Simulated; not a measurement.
# HoBrO4Bi2, PBEsol: a self-consistent calculation at fixed positions

Program: an electronic-structure code (development build), plane waves with its own PAW datasets. The cell is a known structure type with other elements put in, then strained and with its atoms displaced. It was generated, and needn't be a real material.

## Input

Lengths are in Å, energies in eV and positions fractional. Keys for the starting density, mixing and convergence are left out.

```yaml
crystal:
  lattice:
    - [3.979501, 0.066635, -0.052046]
    - [0.066635, 3.832042, 0.046473]
    - [-0.120134, 0.10727, 8.846386]
  atoms:
    - { symbol: Ho, position: [0.01306, 0.981564, 0.003783] }
    - { symbol: Br, position: [0.008174, 0.002027, 0.500405] }
    - { symbol: O, position: [0.49701, 0.009286, 0.847471] }
    - { symbol: O, position: [0.023361, 0.503634, 0.849696] }
    - { symbol: O, position: [0.499865, 0.973665, 0.152854] }
    - { symbol: O, position: [0.978154, 0.510268, 0.146846] }
    - { symbol: Bi, position: [0.511687, 0.504499, 0.728013] }
    - { symbol: Bi, position: [0.487388, 0.500277, 0.279164] }
kpoints:
  mp_grid: { grid: [5, 5, 2], shift: [0.5, 0.5, 0.5] }
magnetization:
  spin_polarized: false
scf:
  occupations: { method: gaussian, width: 0.0232 }
  lower_state_search: "off"
hamiltonian:
  pseudopotentials: { kind: paw }
  xc: pbesol
basis:
  ecutwfc: 420
```

## Result

- Free energy: -40673.6618 eV per cell, -5084.2077 eV per atom (its zero depends on the PAW datasets)
- Energy extrapolated to zero smearing: -40673.6542 eV per cell
- Valence electrons: 82
- k-points at the start of the run: 25
- Spin: not polarised

Electrons near each atom are the smooth valence density's integral over a sphere (radii in Å: Ho 1.40, Br 1.40, O 0.95, Bi 1.40). The spheres may overlap, only waves up to 11 Å⁻¹ are summed, and the values aren't ionic charges.

| Atom | Electrons |
|---|---|
| Ho 1 | 19.05 |
| Br 2 | 6.06 |
| O 3 | 5.67 |
| O 4 | 5.65 |
| O 5 | 5.67 |
| O 6 | 5.65 |
| Bi 7 | 12.78 |
| Bi 8 | 12.74 |

Long-wave Fourier components of the smooth valence density, as its integral over the cell times exp(-iG·r), in electrons:

| h k l | d, Å | Re | Im |
|---|---|---|---|
| 0 0 1 | 8.842 | 22.6 | -0.27 |
| 0 0 2 | 4.421 | -5.63 | 0.03 |
| 1 0 0 | 3.977 | 0.24 | -1.73 |
| 0 1 0 | 3.829 | 0.24 | 3.02 |
| 1 0 -1 | 3.664 | 14.8 | -0.72 |
| 1 0 1 | 3.590 | 14.3 | -1.44 |
| 0 1 1 | 3.546 | 14.8 | 1.87 |
| 0 1 -1 | 3.483 | 13.1 | 2.73 |
| 1 0 -2 | 2.998 | 30.0 | 0.21 |
| 0 0 3 | 2.947 | 0.83 | -1.68 |
| 0 1 2 | 2.931 | 31.3 | -0.16 |
| 1 0 2 | 2.917 | 32.4 | -2.48 |
| 0 1 -2 | 2.860 | 28.0 | 2.15 |
| 1 1 0 | 2.807 | 12.8 | -0.02 |

This state isn't known to be the ground state.
